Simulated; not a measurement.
# BiKO6Li6, PBE: a self-consistent calculation at fixed positions

Program: an electronic-structure code (development build), plane waves with its own PAW datasets. The cell is strained, with displaced atoms. It was generated, and needn't be a real material.

## Input

Lengths are in Å, energies in eV and positions fractional. Keys for the starting density, mixing and convergence are left out.

```yaml
crystal:
  lattice:
    - [4.350416, 2.503294, 2.455015]
    - [-4.397209, 2.505848, 2.53345]
    - [-0.021185, -5.030007, 2.515081]
  atoms:
    - { symbol: Bi, position: [0.991468, 0.999125, 0.990932] }
    - { symbol: K, position: [0.49495, 0.492954, 0.501499] }
    - { symbol: O, position: [0.276007, 0.91568, 0.262056] }
    - { symbol: O, position: [0.270325, 0.278017, 0.902906] }
    - { symbol: O, position: [0.916625, 0.283049, 0.275543] }
    - { symbol: O, position: [0.713603, 0.092372, 0.716001] }
    - { symbol: O, position: [0.080818, 0.712486, 0.711572] }
    - { symbol: O, position: [0.723756, 0.72567, 0.087723] }
    - { symbol: Li, position: [0.665561, 0.363974, 0.006925] }
    - { symbol: Li, position: [0.008693, 0.66594, 0.354924] }
    - { symbol: Li, position: [0.346034, 0.010254, 0.655095] }
    - { symbol: Li, position: [0.353775, 0.654245, 0.005506] }
    - { symbol: Li, position: [0.000517, 0.35206, 0.652664] }
    - { symbol: Li, position: [0.64533, 0.981825, 0.341035] }
kpoints:
  mp_grid: { grid: [4, 4, 4], shift: [0.0, 0.0, 0.0] }
magnetization:
  spin_polarized: false
scf:
  occupations: { method: tetrahedron }
  lower_state_search: "off"
hamiltonian:
  pseudopotentials: { kind: paw }
  xc: pbe
basis:
  ecutwfc: 420
```

## Result

- Free energy: -18575.6120 eV per cell, -1326.8294 eV per atom (its zero depends on the PAW datasets)
- Valence electrons: 78
- k-points at the start of the run: 36
- Spin: not polarised

Electrons near each atom are the smooth valence density's integral over a sphere (radii in Å: Bi 1.40, K 1.40, O 0.95, Li 1.40). The spheres may overlap, only waves up to 11 Å⁻¹ are summed, and the values aren't ionic charges.

| Atom | Electrons |
|---|---|
| Bi 1 | 12.90 |
| K 2 | 7.84 |
| O 3 | 5.64 |
| O 4 | 5.64 |
| O 5 | 5.62 |
| O 6 | 5.63 |
| O 7 | 5.63 |
| O 8 | 5.66 |
| Li 9 | 3.39 |
| Li 10 | 3.48 |
| Li 11 | 3.38 |
| Li 12 | 3.42 |
| Li 13 | 3.54 |
| Li 14 | 3.44 |

Long-wave Fourier components of the smooth valence density, as the integral over the cell of the density times exp(-iG·r), in electrons:

| h k l | d, Å | Re | Im |
|---|---|---|---|
| 0 1 0 | 5.362 | 9.03 | -0.10 |
| 0 0 1 | 5.331 | 9.39 | 0.65 |
| 1 0 0 | 5.278 | 9.81 | 0.30 |
| 1 -1 0 | 4.373 | 6.79 | 0.29 |
| 0 1 -1 | 4.357 | 6.43 | 0.56 |
| 1 0 -1 | 4.355 | 6.77 | 0.19 |
| 1 -1 -1 | 3.402 | 14.8 | 0.30 |
| 0 1 1 | 3.385 | 12.8 | 0.33 |
| 1 -1 1 | 3.361 | 14.9 | 1.15 |
| 1 1 -1 | 3.359 | 15.6 | -1.27 |
| 1 1 0 | 3.351 | 10.2 | 0.54 |
| 1 0 1 | 3.344 | 11.3 | 0.99 |
| 1 -2 0 | 2.690 | -11.6 | 0.02 |
| 0 2 0 | 2.681 | 0.78 | 0.68 |

This state isn't known to be the ground state.
